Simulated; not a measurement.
# ZnGeLi2, HSE06 with spin-orbit coupling: a self-consistent calculation at fixed positions

Program: an electronic-structure code (development build), plane waves with its own PAW datasets. The cell is strained, with displaced atoms. It was generated, and needn't be a real material.

## Input

Lengths are in Å, energies in eV and positions fractional. Keys for the starting density, mixing and convergence are left out.

```yaml
crystal:
  lattice:
    - [-0.026509, 3.164967, 3.170193]
    - [3.119109, -0.018102, 3.161785]
    - [3.113393, 3.150844, -0.012386]
  atoms:
    - { symbol: Zn, position: [0.755864, 0.681384, 0.730538] }
    - { symbol: Ge, position: [0.454997, 0.482854, 0.526801] }
    - { symbol: Li, position: [0.972196, 0.022953, 0.032344] }
    - { symbol: Li, position: [0.247121, 0.304436, 0.225659] }
kpoints:
  mp_grid: { grid: [3, 3, 3], shift: [0, 0, 0] }
magnetization:
  noncollinear: true
  spin_orbit: true
scf:
  occupations: { method: cold, width: 0.1611 }
hamiltonian:
  pseudopotentials: { kind: paw_fr }
  xc: hse06
basis:
  ecutwfc: 420
```

## Result

The hybrid ran on the mesh above. Its free energy and density were then corrected to a 5×5×5 mesh, by adding the change that a PBE run showed between the two meshes.

- Free energy: -8024.0895 eV per cell, -2006.0224 eV per atom (its zero depends on the PAW datasets)
- Valence electrons: 32
- k-points at the start of the run: 14
- Spin: spinor wavefunctions, with every site's spin moment under 0.01 μB

Electrons near each atom are the smooth valence density's integral over a sphere (radii in Å: Zn 1.40, Ge 1.40, Li 1.40). The spheres may overlap, only waves up to 11 Å⁻¹ are summed, and the values aren't ionic charges.

| Atom | Electrons |
|---|---|
| Zn 1 | 11.24 |
| Ge 2 | 12.97 |
| Li 3 | 2.74 |
| Li 4 | 2.84 |

Long-wave Fourier components of the smooth valence density, as the integral over the cell of the density times exp(-iG·r), in electrons:

| h k l | d, Å | Re | Im |
|---|---|---|---|
| 1 0 0 | 3.663 | -8.01 | 4.58 |
| 0 1 0 | 3.650 | -13.3 | 5.02 |
| 0 0 1 | 3.641 | -9.42 | 8.57 |
| 1 1 1 | 3.622 | -3.55 | -8.80 |
| 1 1 0 | 3.172 | 1.32 | 1.17 |
| 1 0 1 | 3.167 | 1.30 | 0.02 |
| 0 1 1 | 3.129 | 2.45 | -5.44 |
| 0 1 -1 | 2.243 | 17.2 | 3.62 |
| 2 1 1 | 2.240 | 16.2 | 6.78 |
| 1 -1 0 | 2.237 | 17.0 | -0.75 |
| 1 0 -1 | 2.235 | 17.0 | 2.67 |
| 1 2 1 | 2.220 | 14.3 | 6.92 |
| 1 1 2 | 2.215 | 16.3 | 3.94 |
| 2 1 0 | 1.915 | -1.43 | -8.43 |

This state isn't known to be the ground state.
